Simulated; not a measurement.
# Ca6Ge2O2, a composed functional: a self-consistent calculation at fixed positions

Program: an electronic-structure code (development build), plane waves with its own PAW datasets. The cell is strained, with displaced atoms. It was generated, and needn't be a real material.

## Input

Lengths are in Å, energies in eV and positions fractional. Keys for the starting density, mixing and convergence are left out.

```yaml
crystal:
  lattice:
    - [9.070023, 0.181767, 0.262015]
    - [0.090884, 4.797878, -0.114055]
    - [0.131008, -0.114055, 4.726118]
  atoms:
    - { symbol: Ca, position: [0.249912, 0.001133, 0.981865] }
    - { symbol: Ca, position: [0.750287, 0.000151, 0.005156] }
    - { symbol: Ca, position: [0.005413, 0.501875, 0.004559] }
    - { symbol: Ca, position: [0.502124, 0.49504, 0.998719] }
    - { symbol: Ca, position: [0.997131, 0.986563, 0.509039] }
    - { symbol: Ca, position: [0.496689, 0.001571, 0.515] }
    - { symbol: Ge, position: [0.258796, 0.494759, 0.493706] }
    - { symbol: Ge, position: [0.755618, 0.516879, 0.496344] }
    - { symbol: O, position: [0.996446, 0.018947, 0.008489] }
    - { symbol: O, position: [0.498815, 0.99438, 0.980315] }
kpoints:
  mp_grid: { grid: [2, 4, 4], shift: [0.0, 0.0, 0.5] }
magnetization:
  spin_polarized: false
scf:
  occupations: { method: fermi_dirac }
  lower_state_search: "off"
hamiltonian:
  pseudopotentials: { kind: paw }
  xc: { exchange: r2scan, correlation: pbe }
basis:
  ecutwfc: 500
```

## Result

- Free energy: -20684.1266 eV per cell, -2068.4127 eV per atom (its zero depends on the PAW datasets)
- Energy extrapolated to zero smearing: -20684.1244 eV per cell
- Valence electrons: 100
- k-points at the start of the run: 16
- Spin: not polarised

Electrons near each atom are the smooth valence density's integral over a sphere (radii in Å: Ca 1.40, Ge 1.40, O 0.95). The spheres may overlap, only waves up to 11 Å⁻¹ are summed, and the values aren't ionic charges.

| Atom | Electrons |
|---|---|
| Ca 1 | 8.57 |
| Ca 2 | 8.58 |
| Ca 3 | 8.52 |
| Ca 4 | 8.51 |
| Ca 5 | 8.53 |
| Ca 6 | 8.57 |
| Ge 7 | 12.94 |
| Ge 8 | 12.93 |
| O 9 | 5.76 |
| O 10 | 5.77 |

Long-wave Fourier components of the smooth valence density, as its integral over the cell times exp(-iG·r), in electrons:

| h k l | d, Å | Re | Im |
|---|---|---|---|
| 1 0 0 | 9.054 | -0.26 | -0.10 |
| 0 1 0 | 4.791 | 1.80 | 0.79 |
| 0 0 1 | 4.716 | 1.73 | 1.24 |
| 2 0 0 | 4.527 | 1.78 | 2.39 |
| 1 1 0 | 4.308 | -1.49 | 0.46 |
| 1 0 1 | 4.286 | 1.12 | -1.50 |
| 1 -1 0 | 4.164 | 1.83 | 0.06 |
| 1 0 -1 | 4.087 | -0.59 | 1.44 |
| 0 1 -1 | 3.447 | 18.6 | -4.43 |
| 2 0 1 | 3.365 | 18.3 | -1.31 |
| 2 1 0 | 3.360 | 18.2 | -1.32 |
| 0 1 1 | 3.280 | 17.9 | 0.74 |
| 1 -1 1 | 3.236 | -0.49 | 0.40 |
| 2 -1 0 | 3.225 | 17.8 | 0.27 |

This state isn't known to be the ground state.
